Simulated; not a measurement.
# Ge2Eu2V2, PBE +U: a self-consistent calculation at fixed positions

Program: an electronic-structure code (development build), plane waves with its own PAW datasets. The cell is a known structure type with other elements put in, at an estimated volume. It was generated, and needn't be a real material.

## Input

Lengths are in Å, energies in eV and positions fractional. Keys for the starting density, mixing and convergence are left out.

```yaml
crystal:
  lattice:
    - [4.3396416, 0.0, 0.0]
    - [0.0, 4.3396416, 0.0]
    - [0.0, 0.0, 7.11219051]
  atoms:
    - { symbol: Ge, position: [0.0, 0.5, 0.81], spin: 0.0 }
    - { symbol: Ge, position: [0.5, 0.0, 0.19], spin: 0.0 }
    - { symbol: Eu, position: [0.0, 0.5, 0.31], spin: 7.0 }
    - { symbol: Eu, position: [0.5, 0.0, 0.69], spin: 7.0 }
    - { symbol: V, position: [0.0, 0.0, 0.0], spin: 2.0 }
    - { symbol: V, position: [0.5, 0.5, 0.0], spin: 2.0 }
kpoints:
  mp_grid: { grid: [4, 4, 3], shift: [0.0, 0.0, 0.0] }
magnetization:
  spin_polarized: true
scf:
  occupations: { method: fermi_dirac }
hamiltonian:
  pseudopotentials: { kind: paw }
  xc: pbe
  hubbard:
    projectors: all-electron-ortho-atomic
    sites:
      - { species: Eu, l: f, u: 8.24, j: 0.4 }
      - { species: V, l: d, u: 4.71, j: 0.56 }
basis:
  ecutwfc: 420
```

## Result

- Free energy: -31942.2724 eV per cell, -5323.7121 eV per atom (its zero depends on the PAW datasets)
- Energy extrapolated to zero smearing: -31942.2448 eV per cell
- Valence electrons: 88
- k-points at the start of the run: 26 (the crystal's symmetry wasn't imposed)
- Spin: collinear
- Total spin moment of the cell: about 20.0 μB

Electrons near each atom are the smooth valence density's integral over a sphere (radii in Å: Ge 1.40, Eu 1.40, V 1.40). The spheres may overlap, only waves up to 11 Å⁻¹ are summed, and the values aren't ionic charges. The spin moments are the program's own, from other spheres that don't overlap.

| Atom | Electrons | Spin moment, μB |
|---|---|---|
| Ge 1 | 13.23 | -0.21 |
| Ge 2 | 13.23 | -0.21 |
| Eu 3 | 14.95 | 6.99 |
| Eu 4 | 14.95 | 6.99 |
| V 5 | 12.25 | 2.48 |
| V 6 | 12.30 | 2.59 |

Long-wave Fourier components of the smooth valence density, as its integral over the cell times exp(-iG·r), in electrons:

| h k l | d, Å | Re | Im |
|---|---|---|---|
| 0 0 1 | 7.112 | 22.3 | 0.00 |
| 0 1 0 | 4.340 | -0.05 | 0.00 |
| 1 0 0 | 4.340 | -0.05 | 0.00 |
| 0 1 1 | 3.704 | -0.06 | 1.14 |
| 0 1 -1 | 3.704 | -0.06 | -1.14 |
| 1 0 1 | 3.704 | -0.06 | -1.14 |
| 1 0 -1 | 3.704 | -0.06 | 1.14 |
| 0 0 2 | 3.556 | -13.4 | 0.00 |
| 1 1 0 | 3.069 | -22.7 | 0.00 |
| 1 -1 0 | 3.069 | -22.7 | 0.00 |
| 1 1 1 | 2.817 | 15.9 | 0.00 |
| 1 1 -1 | 2.817 | 15.9 | 0.00 |
| 1 -1 1 | 2.817 | 15.9 | 0.00 |
| 1 -1 -1 | 2.817 | 15.9 | 0.00 |

This state isn't known to be the ground state.
